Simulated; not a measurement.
# Ga2H2Sr, a composed functional: a self-consistent calculation at fixed positions

Program: an electronic-structure code (development build), plane waves with its own PAW datasets. The cell is strained, with displaced atoms. It was generated, and needn't be a real material.

## Input

Lengths are in Å, energies in eV and positions fractional. Keys for the starting density, mixing and convergence are left out.

```yaml
crystal:
  lattice:
    - [2.056226, 3.664032, 0.147342]
    - [-2.163505, 3.725969, 0.16277]
    - [-0.016501, 0.191506, 4.69097]
  atoms:
    - { symbol: Ga, position: [0.325438, 0.331753, 0.47332] }
    - { symbol: Ga, position: [0.657504, 0.668775, 0.555614] }
    - { symbol: H, position: [0.322667, 0.358276, 0.089893] }
    - { symbol: H, position: [0.662261, 0.72665, 0.857833] }
    - { symbol: Sr, position: [0.001711, 0.966616, 0.040477] }
kpoints:
  mp_grid: { grid: [3, 3, 3], shift: [0, 0, 0] }
magnetization:
  spin_polarized: false
scf:
  occupations: { method: fermi_dirac, width: 0.0292 }
hamiltonian:
  pseudopotentials: { kind: paw }
  xc:
    exchange: pbe
    correlation: pbe
    exx: { coeff: 0.206, omega: 0.159 }
basis:
  ecutwfc: 420
```

## Result

The hybrid ran on the mesh above. Its free energy and density were then corrected to a 5×5×4 mesh, by adding the change that a PBE run showed between the two meshes.

- Free energy: -11146.4470 eV per cell, -2229.2894 eV per atom (its zero depends on the PAW datasets)
- Valence electrons: 38
- k-points at the start of the run: 14
- Spin: not polarised

Electrons near each atom are the smooth valence density's integral over a sphere (radii in Å: Ga 1.40, H 0.66, Sr 1.40). The spheres may overlap, only waves up to 11 Å⁻¹ are summed, and the values aren't ionic charges.

| Atom | Electrons |
|---|---|
| Ga 1 | 12.30 |
| Ga 2 | 12.56 |
| H 3 | 0.68 |
| H 4 | 0.76 |
| Sr 5 | 8.09 |

Long-wave Fourier components of the smooth valence density, as its integral over the cell times exp(-iG·r), in electrons:

| h k l | d, Å | Re | Im |
|---|---|---|---|
| 0 0 1 | 4.679 | -13.3 | 0.38 |
| 0 1 0 | 3.707 | -4.94 | 1.42 |
| 1 1 0 | 3.684 | -5.57 | 0.82 |
| 1 0 0 | 3.616 | -5.22 | -0.62 |
| 1 1 1 | 3.018 | 17.8 | -0.72 |
| 0 1 1 | 2.973 | 7.80 | -0.52 |
| 1 0 1 | 2.912 | 7.73 | -1.65 |
| 0 1 -1 | 2.842 | 16.5 | 2.83 |
| 1 0 -1 | 2.813 | 16.7 | 2.76 |
| 1 1 -1 | 2.785 | 7.17 | 2.99 |
| 0 0 2 | 2.339 | 16.4 | -3.97 |
| 1 2 0 | 2.150 | 17.9 | 1.30 |
| 1 -1 0 | 2.109 | 17.8 | 0.55 |
| 2 1 0 | 2.097 | 17.7 | 1.80 |

This state isn't known to be the ground state.
